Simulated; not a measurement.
# CeAg5, r2SCAN: a self-consistent calculation at fixed positions

Program: an electronic-structure code (development build), plane waves with its own PAW datasets. The cell is a known structure type with other elements put in, then strained and with its atoms displaced. It was generated, and needn't be a real material.

## Input

Lengths are in Å, energies in eV and positions fractional. Keys for the starting density, mixing and convergence are left out.

```yaml
crystal:
  lattice:
    - [2.819942, 5.012389, 0.05227]
    - [-2.81424, 5.009097, -0.008046]
    - [0.049643, 0.021015, 4.663335]
  atoms:
    - { symbol: Ce, position: [0.002499, 0.979185, 0.056266] }
    - { symbol: Ag, position: [0.363596, 0.325696, 0.066383] }
    - { symbol: Ag, position: [0.676129, 0.670865, 0.95664] }
    - { symbol: Ag, position: [0.516841, 0.497649, 0.504437] }
    - { symbol: Ag, position: [0.523869, 0.988444, 0.516256] }
    - { symbol: Ag, position: [0.96921, 0.462953, 0.520855] }
kpoints:
  mp_grid: { grid: [4, 4, 4], shift: [0.0, 0.5, 0.5] }
magnetization:
  spin_polarized: false
scf:
  occupations: { method: fermi_dirac }
  lower_state_search: standard
hamiltonian:
  pseudopotentials: { kind: paw }
  xc: r2scan
basis:
  ecutwfc: 500
```

## Result

- Free energy: -44608.6746 eV per cell, -7434.7791 eV per atom (its zero depends on the PAW datasets)
- Energy extrapolated to zero smearing: -44608.4929 eV per cell
- Valence electrons: 107
- k-points at the start of the run: 32
- Spin: not polarised

Electrons near each atom are the smooth valence density's integral over a sphere (radii in Å: Ce 1.40, Ag 1.40). The spheres may overlap, only waves up to 11 Å⁻¹ are summed, and the values aren't ionic charges.

| Atom | Electrons |
|---|---|
| Ce 1 | 9.16 |
| Ag 2 | 18.13 |
| Ag 3 | 18.23 |
| Ag 4 | 18.20 |
| Ag 5 | 18.16 |
| Ag 6 | 18.22 |

Long-wave Fourier components of the smooth valence density, as its integral over the cell times exp(-iG·r), in electrons:

| h k l | d, Å | Re | Im |
|---|---|---|---|
| 1 1 0 | 5.011 | -22.2 | -4.25 |
| 1 0 0 | 4.913 | -26.1 | 9.36 |
| 0 1 0 | 4.908 | -23.0 | -1.95 |
| 0 0 1 | 4.662 | -10.4 | -0.68 |
| 1 1 1 | 3.429 | 14.4 | 2.66 |
| 1 0 1 | 3.421 | -3.38 | -3.77 |
| 0 1 -1 | 3.405 | 14.0 | 5.32 |
| 1 1 -1 | 3.398 | -3.91 | 11.8 |
| 0 1 1 | 3.357 | -1.33 | 1.69 |
| 1 0 -1 | 3.344 | 12.7 | -3.95 |
| 2 1 0 | 2.874 | 17.7 | -12.8 |
| 1 2 0 | 2.872 | 13.5 | 6.94 |
| 1 -1 0 | 2.817 | 15.8 | -2.10 |
| 2 2 0 | 2.505 | 20.0 | 7.96 |

This state isn't known to be the ground state.
